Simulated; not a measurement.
# Na2C2, PBE: a self-consistent calculation at fixed positions

Program: an electronic-structure code (development build), plane waves with its own PAW datasets. The cell matches entry 1531708 of the Crystallography Open Database, at 1.020 times its volume per atom.

## Input

Lengths are in Å, energies in eV and positions fractional. Keys for the starting density, mixing and convergence are left out.

```yaml
crystal:
  lattice:
    - [-2.108747, 3.221889, 2.711225]
    - [4.217495, 0.0, 0.0]
    - [2.108747, 3.221889, -2.711225]
  atoms:
    - { symbol: Na, position: [0.2446, 0.0, 0.2446] }
    - { symbol: Na, position: [0.7554, 0.0, 0.7554] }
    - { symbol: C, position: [0.3886, 0.3886, 0.6114] }
    - { symbol: C, position: [0.6114, 0.6114, 0.3886] }
kpoints:
  mp_grid: { grid: [4, 5, 4], shift: [0.0, 0.5, 0.0] }
magnetization:
  spin_polarized: false
scf:
  occupations: { method: fermi_dirac, width: 0.0141 }
  lower_state_search: "off"
hamiltonian:
  pseudopotentials: { kind: paw }
  xc: pbe
basis:
  ecutwfc: 420
```

## Result

- Free energy: -3473.7050 eV per cell, -868.4262 eV per atom (its zero depends on the PAW datasets)
- Energy extrapolated to zero smearing: -3473.7050 eV per cell
- Valence electrons: 26
- k-points at the start of the run: 27
- Spin: not polarised

Electrons near each atom are the smooth valence density's integral over a sphere (radii in Å: Na 1.40, C 1.06). The spheres may overlap, only waves up to 11 Å⁻¹ are summed, and the values aren't ionic charges.

| Atom | Electrons |
|---|---|
| Na 1 | 8.28 |
| Na 2 | 8.28 |
| C 3 | 4.31 |
| C 4 | 4.31 |

Long-wave Fourier components of the smooth valence density, as its integral over the cell times exp(-iG·r), in electrons:

| h k l | d, Å | Re | Im |
|---|---|---|---|
| 0 0 1 | 4.149 | -4.25 | 0.00 |
| 1 0 0 | 4.149 | -4.25 | 0.00 |
| 0 1 1 | 3.529 | 6.21 | 0.00 |
| 1 -1 0 | 3.529 | 6.21 | 0.00 |
| 0 1 0 | 3.329 | 9.88 | 0.00 |
| 1 -1 -1 | 3.329 | 9.88 | 0.00 |
| 1 0 1 | 3.222 | -8.41 | 0.00 |
| 1 0 -1 | 2.711 | 13.4 | 0.00 |
| 0 1 2 | 2.315 | -14.2 | 0.00 |
| 1 1 1 | 2.315 | -14.2 | 0.00 |
| 1 -1 1 | 2.315 | -14.2 | 0.00 |
| 2 -1 0 | 2.315 | -14.2 | 0.00 |
| 0 1 -1 | 2.150 | 0.84 | 0.00 |
| 1 1 0 | 2.150 | 0.84 | 0.00 |

This state isn't known to be the ground state.
